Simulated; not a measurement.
# Ca8Gd6, r2SCAN: a self-consistent calculation at fixed positions

Program: an electronic-structure code (development build), plane waves with its own PAW datasets. The cell is a known structure type with other elements put in, at an estimated volume. It was generated, and needn't be a real material.

## Input

Lengths are in Å, energies in eV and positions fractional. Keys for the starting density, mixing and convergence are left out.

```yaml
crystal:
  lattice:
    - [-4.515258, 4.515258, 4.515258]
    - [4.515258, -4.515258, 4.515258]
    - [4.515258, 4.515258, -4.515258]
  atoms:
    - { symbol: Ca, position: [0.152, 0.152, 0.152] }
    - { symbol: Ca, position: [0.848, 0.5, 0.0] }
    - { symbol: Ca, position: [0.5, 0.0, 0.348] }
    - { symbol: Ca, position: [0.0, 0.848, 0.5] }
    - { symbol: Ca, position: [0.348, 0.5, 0.0] }
    - { symbol: Ca, position: [0.652, 0.652, 0.652] }
    - { symbol: Ca, position: [0.0, 0.348, 0.5] }
    - { symbol: Ca, position: [0.5, 0.0, 0.848] }
    - { symbol: Gd, position: [0.25, 0.625, 0.375] }
    - { symbol: Gd, position: [0.375, 0.25, 0.625] }
    - { symbol: Gd, position: [0.75, 0.875, 0.125] }
    - { symbol: Gd, position: [0.125, 0.75, 0.875] }
    - { symbol: Gd, position: [0.625, 0.375, 0.25] }
    - { symbol: Gd, position: [0.875, 0.125, 0.75] }
kpoints:
  mp_grid: { grid: [3, 3, 3], shift: [0.0, 0.0, 0.0] }
magnetization:
  spin_polarized: false
scf:
  occupations: { method: fermi_dirac }
  lower_state_search: standard
hamiltonian:
  pseudopotentials: { kind: paw }
  xc: r2scan
basis:
  ecutwfc: 500
```

## Result

- Free energy: -70592.5325 eV per cell, -5042.3237 eV per atom (its zero depends on the PAW datasets)
- Energy extrapolated to zero smearing: -70592.1846 eV per cell
- Valence electrons: 188
- k-points at the start of the run: 14 (the crystal's symmetry wasn't imposed)
- Spin: not polarised

Electrons near each atom are the smooth valence density's integral over a sphere (radii in Å: Ca 1.40, Gd 1.40). The spheres may overlap, only waves up to 11 Å⁻¹ are summed, and the values aren't ionic charges.

| Atom | Electrons |
|---|---|
| Ca 1 | 8.68 |
| Ca 2 | 8.68 |
| Ca 3 | 8.68 |
| Ca 4 | 8.68 |
| Ca 5 | 8.68 |
| Ca 6 | 8.68 |
| Ca 7 | 8.68 |
| Ca 8 | 8.68 |
| Gd 9 | 16.02 |
| Gd 10 | 16.02 |
| Gd 11 | 16.02 |
| Gd 12 | 16.02 |
| Gd 13 | 16.02 |
| Gd 14 | 16.02 |

Long-wave Fourier components of the smooth valence density, as its integral over the cell times exp(-iG·r), in electrons:

| h k l | d, Å | Re | Im |
|---|---|---|---|
| 0 1 1 | 3.687 | 7.12 | 22.3 |
| 0 1 -2 | 3.687 | 7.12 | 22.3 |
| 0 2 -1 | 3.687 | -7.12 | 22.3 |
| 1 0 1 | 3.687 | 7.12 | 22.3 |
| 1 0 -2 | 3.687 | -7.12 | -22.3 |
| 1 1 0 | 3.687 | 7.12 | 22.3 |
| 1 1 -2 | 3.687 | -7.12 | -22.3 |
| 1 -2 0 | 3.687 | 7.12 | 22.3 |
| 1 -2 1 | 3.687 | -7.12 | -22.3 |
| 2 0 -1 | 3.687 | 7.12 | -22.3 |
| 2 -1 0 | 3.687 | -7.12 | 22.3 |
| 2 -1 -1 | 3.687 | -7.12 | 22.3 |
| 0 0 2 | 3.193 | -6.33 | 0.00 |
| 0 2 0 | 3.193 | -6.33 | 0.00 |

This state isn't known to be the ground state.
